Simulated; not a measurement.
# Bi4Ba8Sb8, a composed functional: a self-consistent calculation at fixed positions

Program: an electronic-structure code (development build), plane waves with its own PAW datasets. The cell is a slab in vacuum. It was generated, and needn't be a real material.

## Input

Lengths are in Å, energies in eV and positions fractional. Keys for the starting density, mixing and convergence are left out.

```yaml
crystal:
  lattice:
    - [4.876639, 0.0, 0.0]
    - [2.432088, 6.352136, 0.0]
    - [0.0, 0.0, 34.175123]
  atoms:
    - { symbol: Bi, position: [0.832736, 0.869276, 0.088457] }
    - { symbol: Bi, position: [0.402577, 0.652848, 0.270596] }
    - { symbol: Bi, position: [0.042798, 0.392458, 0.450399] }
    - { symbol: Bi, position: [0.665936, 0.140516, 0.63277] }
    - { symbol: Ba, position: [0.138239, 0.228049, 0.038095] }
    - { symbol: Ba, position: [0.748118, 0.986558, 0.218702] }
    - { symbol: Ba, position: [0.385084, 0.732162, 0.399795] }
    - { symbol: Ba, position: [0.971521, 0.484011, 0.580864] }
    - { symbol: Ba, position: [0.475117, 0.537345, 0.142035] }
    - { symbol: Ba, position: [0.123497, 0.276844, 0.321884] }
    - { symbol: Ba, position: [0.755788, 0.015863, 0.501784] }
    - { symbol: Ba, position: [0.352423, 0.775018, 0.676788] }
    - { symbol: Sb, position: [0.420672, 0.664059, 0.041369] }
    - { symbol: Sb, position: [0.055644, 0.409079, 0.212964] }
    - { symbol: Sb, position: [0.661356, 0.139277, 0.395976] }
    - { symbol: Sb, position: [0.28423, 0.931425, 0.575064] }
    - { symbol: Sb, position: [0.211629, 0.114541, 0.145774] }
    - { symbol: Sb, position: [0.858858, 0.844608, 0.325374] }
    - { symbol: Sb, position: [0.447084, 0.60243, 0.505034] }
    - { symbol: Sb, position: [0.017087, 0.370522, 0.683818] }
kpoints:
  mp_grid: { grid: [4, 3, 1], shift: [0.0, 0.5, 0.0] }
magnetization:
  spin_polarized: false
scf:
  occupations: { method: fermi_dirac }
  lower_state_search: "off"
hamiltonian:
  pseudopotentials: { kind: paw }
  xc:
    exchange: { pbe: { weight: 1.0, kappa: 0.634, mu: 0.232 } }
    correlation: lda
basis:
  ecutwfc: 420
```

## Result

- Free energy: -150598.5739 eV per cell, -7529.9287 eV per atom (its zero depends on the PAW datasets)
- Energy extrapolated to zero smearing: -150598.4249 eV per cell
- Valence electrons: 260
- k-points at the start of the run: 7
- Spin: not polarised

Electrons near each atom are the smooth valence density's integral over a sphere (radii in Å: Bi 1.40, Ba 1.40, Sb 1.40). The spheres may overlap, only waves up to 11 Å⁻¹ are summed, and the values aren't ionic charges.

| Atom | Electrons |
|---|---|
| Bi 1 | 12.83 |
| Bi 2 | 12.84 |
| Bi 3 | 12.83 |
| Bi 4 | 12.82 |
| Ba 5 | 7.33 |
| Ba 6 | 7.38 |
| Ba 7 | 7.38 |
| Ba 8 | 7.38 |
| Ba 9 | 7.39 |
| Ba 10 | 7.37 |
| Ba 11 | 7.37 |
| Ba 12 | 7.35 |
| Sb 13 | 13.12 |
| Sb 14 | 13.17 |
| Sb 15 | 13.16 |
| Sb 16 | 13.18 |
| Sb 17 | 13.18 |
| Sb 18 | 13.17 |
| Sb 19 | 13.15 |
| Sb 20 | 13.10 |

Long-wave Fourier components of the smooth valence density, as its integral over the cell times exp(-iG·r), in electrons:

| h k l | d, Å | Re | Im |
|---|---|---|---|
| 0 0 1 | 34.175 | -56.9 | -68.5 |
| 0 0 2 | 17.088 | 10.7 | -58.0 |
| 0 0 3 | 11.392 | 16.2 | -10.3 |
| 0 0 4 | 8.544 | -13.8 | -3.77 |
| 0 0 5 | 6.835 | -8.90 | -27.4 |
| 0 1 0 | 6.352 | -0.09 | 3.02 |
| 0 1 1 | 6.245 | 11.1 | 7.27 |
| 0 1 -1 | 6.245 | -10.3 | 9.83 |
| 0 1 2 | 5.954 | -1.31 | 3.86 |
| 0 1 -2 | 5.954 | 7.18 | 15.3 |
| 0 0 6 | 5.696 | 9.38 | -13.8 |
| 0 1 3 | 5.548 | 2.73 | 4.32 |
| 0 1 -3 | 5.548 | 13.0 | 6.61 |
| 0 1 4 | 5.098 | 5.70 | -1.44 |

This state isn't known to be the ground state.
